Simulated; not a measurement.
# CaAl2Ge2Tl3Rh, r2SCAN: a self-consistent calculation at fixed positions

Program: an electronic-structure code (development build), plane waves with its own PAW datasets. The cell is a stack of two films. It was generated, and needn't be a real material.

## Input

Lengths are in Å, energies in eV and positions fractional. Keys for the starting density, mixing and convergence are left out.

```yaml
crystal:
  lattice:
    - [4.465436, 0.006826, -0.017303]
    - [-1.090573, -7.383406, 0.0122]
    - [-0.028712, -0.008011, 7.404764]
  atoms:
    - { symbol: Ca, position: [0.05221, 0.266155, 0.097647] }
    - { symbol: Al, position: [0.749681, 0.641372, 0.096573] }
    - { symbol: Al, position: [0.35921, 0.897516, 0.123729] }
    - { symbol: Ge, position: [0.472062, 0.113329, 0.379907] }
    - { symbol: Ge, position: [0.265601, 0.618145, 0.306035] }
    - { symbol: Tl, position: [0.340602, 0.166127, 0.830497] }
    - { symbol: Tl, position: [0.828828, 0.933178, 0.634635] }
    - { symbol: Tl, position: [0.369586, 0.698715, 0.85025] }
    - { symbol: Rh, position: [0.816505, 0.417957, 0.638687] }
kpoints:
  mp_grid: { grid: [4, 3, 3], shift: [0.0, 0.0, 0.0] }
magnetization:
  spin_polarized: false
scf:
  occupations: { method: fermi_dirac }
  lower_state_search: "off"
hamiltonian:
  pseudopotentials: { kind: paw }
  xc: r2scan
basis:
  ecutwfc: 500
```

## Result

- Free energy: -52293.8370 eV per cell, -5810.4263 eV per atom (its zero depends on the PAW datasets)
- Energy extrapolated to zero smearing: -52293.7250 eV per cell
- Valence electrons: 100
- k-points at the start of the run: 19
- Spin: not polarised

Electrons near each atom are the smooth valence density's integral over a sphere (radii in Å: Ca 1.40, Al 1.40, Ge 1.40, Tl 1.40, Rh 1.40). The spheres may overlap, only waves up to 11 Å⁻¹ are summed, and the values aren't ionic charges.

| Atom | Electrons |
|---|---|
| Ca 1 | 8.50 |
| Al 2 | 1.95 |
| Al 3 | 2.20 |
| Ge 4 | 12.70 |
| Ge 5 | 12.78 |
| Tl 6 | 11.37 |
| Tl 7 | 11.24 |
| Tl 8 | 11.42 |
| Rh 9 | 15.75 |

Long-wave Fourier components of the smooth valence density, as its integral over the cell times exp(-iG·r), in electrons:

| h k l | d, Å | Re | Im |
|---|---|---|---|
| 0 0 1 | 7.405 | -8.70 | 11.0 |
| 0 1 0 | 7.382 | -1.27 | -7.34 |
| 0 1 1 | 5.233 | -0.12 | 3.14 |
| 0 1 -1 | 5.222 | -3.24 | 0.32 |
| 1 0 0 | 4.416 | -8.05 | -9.69 |
| 1 -1 0 | 4.063 | -16.0 | 3.52 |
| 1 0 -1 | 3.805 | 17.0 | -19.5 |
| 1 0 1 | 3.781 | -14.7 | -12.4 |
| 0 0 2 | 3.702 | -15.3 | 4.34 |
| 0 2 0 | 3.691 | -2.66 | -15.4 |
| 1 -1 -1 | 3.574 | 1.90 | 2.11 |
| 1 1 0 | 3.565 | -3.43 | -1.81 |
| 1 -1 1 | 3.550 | 17.4 | 16.9 |
| 0 1 2 | 3.312 | -0.78 | 1.66 |

This state isn't known to be the ground state.
